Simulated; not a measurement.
# Pb4O2F2Cl2, r2SCAN: a self-consistent calculation at fixed positions

Program: an electronic-structure code (development build), plane waves with its own PAW datasets. The cell is strained, with displaced atoms. It was generated, and needn't be a real material.

## Input

Lengths are in Å, energies in eV and positions fractional. Keys for the starting density, mixing and convergence are left out.

```yaml
crystal:
  lattice:
    - [-5.501102, 0.017941, -0.059092]
    - [0.017956, -5.503737, -0.013268]
    - [0.055777, 2.766395, 6.128068]
  atoms:
    - { symbol: Pb, position: [0.79157, 0.917929, 0.295473] }
    - { symbol: Pb, position: [0.215596, 0.405047, 0.288125] }
    - { symbol: Pb, position: [0.801682, 0.612263, 0.725764] }
    - { symbol: Pb, position: [0.251366, 0.121392, 0.712729] }
    - { symbol: O, position: [0.028499, 0.249801, 0.493545] }
    - { symbol: O, position: [0.004865, 0.748932, 0.495926] }
    - { symbol: F, position: [0.483595, 0.19723, 0.481964] }
    - { symbol: F, position: [0.500356, 0.724688, 0.486167] }
    - { symbol: Cl, position: [0.730159, 0.240988, 0.027011] }
    - { symbol: Cl, position: [0.253463, 0.74749, 0.990342] }
kpoints:
  mp_grid: { grid: [3, 4, 3], shift: [0.5, 0.5, 0.0] }
magnetization:
  spin_polarized: false
scf:
  occupations: { method: fermi_dirac, width: 0.0489 }
  lower_state_search: "off"
hamiltonian:
  pseudopotentials: { kind: paw }
  xc: r2scan
basis:
  ecutwfc: 500
```

## Result

- Free energy: -52612.6513 eV per cell, -5261.2651 eV per atom (its zero depends on the PAW datasets)
- Energy extrapolated to zero smearing: -52612.6513 eV per cell
- Valence electrons: 96
- k-points at the start of the run: 18
- Spin: not polarised

Electrons near each atom are the smooth valence density's integral over a sphere (radii in Å: Pb 1.40, O 0.95, F 0.96, Cl 1.28). The spheres may overlap, only waves up to 11 Å⁻¹ are summed, and the values aren't ionic charges.

| Atom | Electrons |
|---|---|
| Pb 1 | 12.01 |
| Pb 2 | 12.04 |
| Pb 3 | 11.87 |
| Pb 4 | 11.96 |
| O 5 | 5.78 |
| O 6 | 5.74 |
| F 7 | 6.77 |
| F 8 | 6.74 |
| Cl 9 | 6.23 |
| Cl 10 | 6.23 |

Long-wave Fourier components of the smooth valence density, as its integral over the cell times exp(-iG·r), in electrons:

| h k l | d, Å | Re | Im |
|---|---|---|---|
| 0 0 1 | 6.120 | -23.0 | -2.09 |
| 1 0 0 | 5.500 | 5.86 | -2.60 |
| 0 1 -1 | 5.029 | 0.04 | 1.36 |
| 0 1 0 | 5.010 | 1.31 | -0.90 |
| 1 0 -1 | 4.135 | -1.70 | 2.50 |
| 1 0 1 | 4.048 | 0.68 | 1.62 |
| 1 -1 0 | 3.731 | 10.6 | -0.27 |
| 1 1 -1 | 3.716 | -9.44 | 4.86 |
| 1 -1 1 | 3.706 | 15.0 | -0.67 |
| 1 1 0 | 3.677 | -16.2 | 4.11 |
| 0 1 -2 | 3.285 | 4.15 | 1.06 |
| 0 1 1 | 3.270 | -2.99 | -0.64 |
| 0 0 2 | 3.060 | -0.20 | 3.92 |
| 1 -1 -1 | 2.837 | -32.7 | -1.19 |

This state isn't known to be the ground state.
